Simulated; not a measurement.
# Sb2AuSe2, a composed functional: a self-consistent calculation at fixed positions

Program: an electronic-structure code (development build), plane waves with its own PAW datasets. The cell is a known structure type with other elements put in, at an estimated volume. It was generated, and needn't be a real material.

## Input

Lengths are in Å, energies in eV and positions fractional. Keys for the starting density, mixing and convergence are left out.

```yaml
crystal:
  lattice:
    - [1.977805, 3.425653, 0.0]
    - [-1.977805, 3.425653, 0.0]
    - [0.0, -2.283769, 9.457748]
  atoms:
    - { symbol: Sb, position: [0.39, 0.39, 0.17] }
    - { symbol: Sb, position: [0.5988, 0.5988, 0.7964] }
    - { symbol: Au, position: [0.208, 0.208, 0.624] }
    - { symbol: Se, position: [0.779, 0.779, 0.337] }
    - { symbol: Se, position: [0.9951, 0.9951, 0.9853] }
kpoints:
  mp_grid: { grid: [5, 5, 2], shift: [0.5, 0.5, 0.0] }
magnetization:
  spin_polarized: false
scf:
  occupations: { method: fermi_dirac }
  lower_state_search: "off"
hamiltonian:
  pseudopotentials: { kind: paw }
  xc: { exchange: r2scan, correlation: pbe }
basis:
  ecutwfc: 500
```

## Result

- Free energy: -37113.9075 eV per cell, -7422.7815 eV per atom (its zero depends on the PAW datasets)
- Energy extrapolated to zero smearing: -37113.8710 eV per cell
- Valence electrons: 81
- k-points at the start of the run: 18
- Spin: not polarised

Electrons near each atom are the smooth valence density's integral over a sphere (radii in Å: Sb 1.40, Au 1.40, Se 1.40). The spheres may overlap, only waves up to 11 Å⁻¹ are summed, and the values aren't ionic charges.

| Atom | Electrons |
|---|---|
| Sb 1 | 12.90 |
| Sb 2 | 12.93 |
| Au 3 | 17.74 |
| Se 4 | 14.94 |
| Se 5 | 15.06 |

Long-wave Fourier components of the smooth valence density, as its integral over the cell times exp(-iG·r), in electrons:

| h k l | d, Å | Re | Im |
|---|---|---|---|
| 0 0 1 | 9.458 | 5.19 | 2.18 |
| 0 0 2 | 4.729 | -8.75 | -4.46 |
| 0 1 0 | 3.401 | 1.88 | -1.13 |
| 1 1 -1 | 3.401 | 1.89 | 1.12 |
| 1 0 0 | 3.401 | 1.88 | -1.13 |
| 0 1 -1 | 3.330 | -5.43 | 1.22 |
| 1 1 0 | 3.330 | -5.42 | -1.21 |
| 1 0 -1 | 3.330 | -5.43 | 1.22 |
| 0 0 3 | 3.153 | 14.5 | 5.70 |
| 0 1 1 | 3.085 | 9.75 | 2.19 |
| 1 0 1 | 3.085 | 9.75 | 2.19 |
| 1 1 -2 | 3.085 | 9.77 | -2.21 |
| 0 1 -2 | 2.933 | 47.0 | -8.29 |
| 1 0 -2 | 2.933 | 47.0 | -8.29 |

This state isn't known to be the ground state.
